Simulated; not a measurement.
# Sn3Zn2Rh2BiNi2, r2SCAN +U: a self-consistent calculation at fixed positions

Program: an electronic-structure code (development build), plane waves with its own PAW datasets. The cell is a stack of two films. It was generated, and needn't be a real material.

## Input

Lengths are in Å, energies in eV and positions fractional. Keys for the starting density, mixing and convergence are left out.

```yaml
crystal:
  lattice:
    - [4.626598, 0.121568, 0.123151]
    - [2.41858, 3.776903, 0.020968]
    - [0.315775, -0.120231, 11.73459]
  atoms:
    - { symbol: Sn, position: [0.021599, 0.720895, 0.248882] }
    - { symbol: Sn, position: [0.35696, 0.073394, 0.539792] }
    - { symbol: Zn, position: [0.678348, 0.400401, 0.188733] }
    - { symbol: Zn, position: [0.981891, 0.768419, 0.472598] }
    - { symbol: Rh, position: [0.990831, 0.74038, 0.034764], spin: 1.0 }
    - { symbol: Rh, position: [0.370172, 0.042667, 0.320941], spin: 1.0 }
    - { symbol: Sn, position: [0.513282, 0.308288, 0.653327] }
    - { symbol: Bi, position: [0.216103, 0.962039, 0.821438] }
    - { symbol: Ni, position: [0.878296, 0.624646, 0.73475], spin: 2.0 }
    - { symbol: Ni, position: [0.532038, 0.343935, 0.900861], spin: -2.0 }
kpoints:
  mp_grid: { grid: [5, 5, 2], shift: [0.5, 0.0, 0.0] }
magnetization:
  spin_polarized: true
scf:
  occupations: { method: fermi_dirac }
hamiltonian:
  pseudopotentials: { kind: paw }
  xc: r2scan
  hubbard:
    projectors: all-electron-ortho-atomic
    sites:
      - { species: Ni, l: d, u_eff: 1.19 }
      - { species: Rh, l: d, u_eff: 0.81 }
basis:
  ecutwfc: 500
```

## Result

- Free energy: -61689.1728 eV per cell, -6168.9173 eV per atom (its zero depends on the PAW datasets)
- Energy extrapolated to zero smearing: -61689.0774 eV per cell
- Valence electrons: 151
- k-points at the start of the run: 26
- Spin: collinear
- Total spin moment of the cell: about -0.9 μB

Electrons near each atom are the smooth valence density's integral over a sphere (radii in Å: Sn 1.40, Zn 1.40, Rh 1.40, Bi 1.40, Ni 1.38). The spheres may overlap, only waves up to 11 Å⁻¹ are summed, and the values aren't ionic charges. The spin moments are the program's own, from other spheres that don't overlap.

| Atom | Electrons | Spin moment, μB |
|---|---|---|
| Sn 1 | 12.56 | 0.00 |
| Sn 2 | 12.94 | 0.00 |
| Zn 3 | 11.13 | 0.00 |
| Zn 4 | 11.32 | 0.00 |
| Rh 5 | 16.05 | -0.46 |
| Rh 6 | 16.30 | -0.01 |
| Sn 7 | 12.84 | 0.00 |
| Bi 8 | 12.95 | 0.00 |
| Ni 9 | 17.60 | 0.02 |
| Ni 10 | 17.46 | -0.51 |

Long-wave Fourier components of the smooth valence density, as its integral over the cell times exp(-iG·r), in electrons:

| h k l | d, Å | Re | Im |
|---|---|---|---|
| 0 0 1 | 11.720 | 0.20 | 10.4 |
| 0 0 2 | 5.860 | -17.7 | 6.78 |
| 1 1 0 | 4.021 | -9.41 | 27.9 |
| 0 0 3 | 3.906 | -1.96 | 11.0 |
| 1 1 1 | 3.845 | 23.9 | 7.21 |
| 1 0 0 | 3.826 | 1.28 | -3.30 |
| 1 1 -1 | 3.764 | 25.1 | 8.67 |
| 0 1 0 | 3.711 | -1.29 | 9.59 |
| 1 0 1 | 3.700 | 0.68 | 3.31 |
| 1 0 -1 | 3.577 | 8.01 | 17.9 |
| 0 1 -1 | 3.562 | -25.9 | 11.2 |
| 0 1 1 | 3.515 | -9.08 | -8.46 |
| 1 1 2 | 3.371 | 12.8 | 21.7 |
| 1 0 2 | 3.291 | 15.4 | -16.0 |

This state isn't known to be the ground state.
